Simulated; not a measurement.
# La2Nb2O8, r2SCAN: a self-consistent calculation at fixed positions

Program: an electronic-structure code (development build), plane waves with its own PAW datasets. The cell is a known structure type with other elements put in, at an estimated volume. It was generated, and needn't be a real material.

## Input

Lengths are in Å, energies in eV and positions fractional. Keys for the starting density, mixing and convergence are left out.

```yaml
crystal:
  lattice:
    - [3.96622847, 0.0, 0.0]
    - [1.98311373, -7.39033411, 0.0]
    - [0.0, 0.0, -5.69272439]
  atoms:
    - { symbol: La, position: [0.16938, 0.66124, 0.8223] }
    - { symbol: La, position: [0.83062, 0.33876, 0.3223] }
    - { symbol: Nb, position: [0.41465, 0.1707, 0.7843] }
    - { symbol: Nb, position: [0.58535, 0.8293, 0.2843] }
    - { symbol: O, position: [0.30308, 0.39384, 0.5767] }
    - { symbol: O, position: [0.69692, 0.60616, 0.0767] }
    - { symbol: O, position: [0.3365, 0.327, 0.0482] }
    - { symbol: O, position: [0.6635, 0.673, 0.5482] }
    - { symbol: O, position: [0.46984, 0.06032, 0.4419] }
    - { symbol: O, position: [0.53016, 0.93968, 0.9419] }
    - { symbol: O, position: [0.91465, 0.1707, 0.75] }
    - { symbol: O, position: [0.08535, 0.8293, 0.25] }
kpoints:
  mp_grid: { grid: [5, 3, 3], shift: [0.0, 0.5, 0.0] }
magnetization:
  spin_polarized: false
scf:
  occupations: { method: fermi_dirac, width: 0.0212 }
  lower_state_search: "off"
hamiltonian:
  pseudopotentials: { kind: paw }
  xc: r2scan
basis:
  ecutwfc: 500
```

## Result

- Free energy: -26225.0914 eV per cell, -2185.4243 eV per atom (its zero depends on the PAW datasets)
- Energy extrapolated to zero smearing: -26225.0914 eV per cell
- Valence electrons: 96
- k-points at the start of the run: 16
- Spin: not polarised

Electrons near each atom are the smooth valence density's integral over a sphere (radii in Å: La 1.40, Nb 1.40, O 0.95). The spheres may overlap, only waves up to 11 Å⁻¹ are summed, and the values aren't ionic charges.

| Atom | Electrons |
|---|---|
| La 1 | 8.10 |
| La 2 | 8.10 |
| Nb 3 | 12.02 |
| Nb 4 | 12.02 |
| O 5 | 5.78 |
| O 6 | 5.78 |
| O 7 | 5.77 |
| O 8 | 5.77 |
| O 9 | 5.78 |
| O 10 | 5.78 |
| O 11 | 5.79 |
| O 12 | 5.79 |

Long-wave Fourier components of the smooth valence density, as the integral over the cell of the density times exp(-iG·r), in electrons:

| h k l | d, Å | Re | Im |
|---|---|---|---|
| 0 1 0 | 7.390 | 3.06 | 0.00 |
| 0 1 1 | 4.510 | 14.0 | 2.07 |
| 0 1 -1 | 4.510 | -14.0 | 2.07 |
| 1 0 0 | 3.831 | -18.6 | 0.00 |
| 1 1 0 | 3.831 | -18.6 | 0.00 |
| 0 2 0 | 3.695 | -14.8 | 0.00 |
| 1 0 1 | 3.178 | 10.1 | -3.01 |
| 1 0 -1 | 3.178 | -10.1 | -3.01 |
| 1 1 1 | 3.178 | -10.1 | 3.01 |
| 1 1 -1 | 3.178 | 10.1 | 3.01 |
| 0 2 1 | 3.099 | 21.6 | -0.55 |
| 0 2 -1 | 3.099 | -21.6 | -0.55 |
| 1 2 0 | 3.090 | 1.11 | 0.00 |
| 1 -1 0 | 3.090 | 1.11 | 0.00 |

This state isn't known to be the ground state.
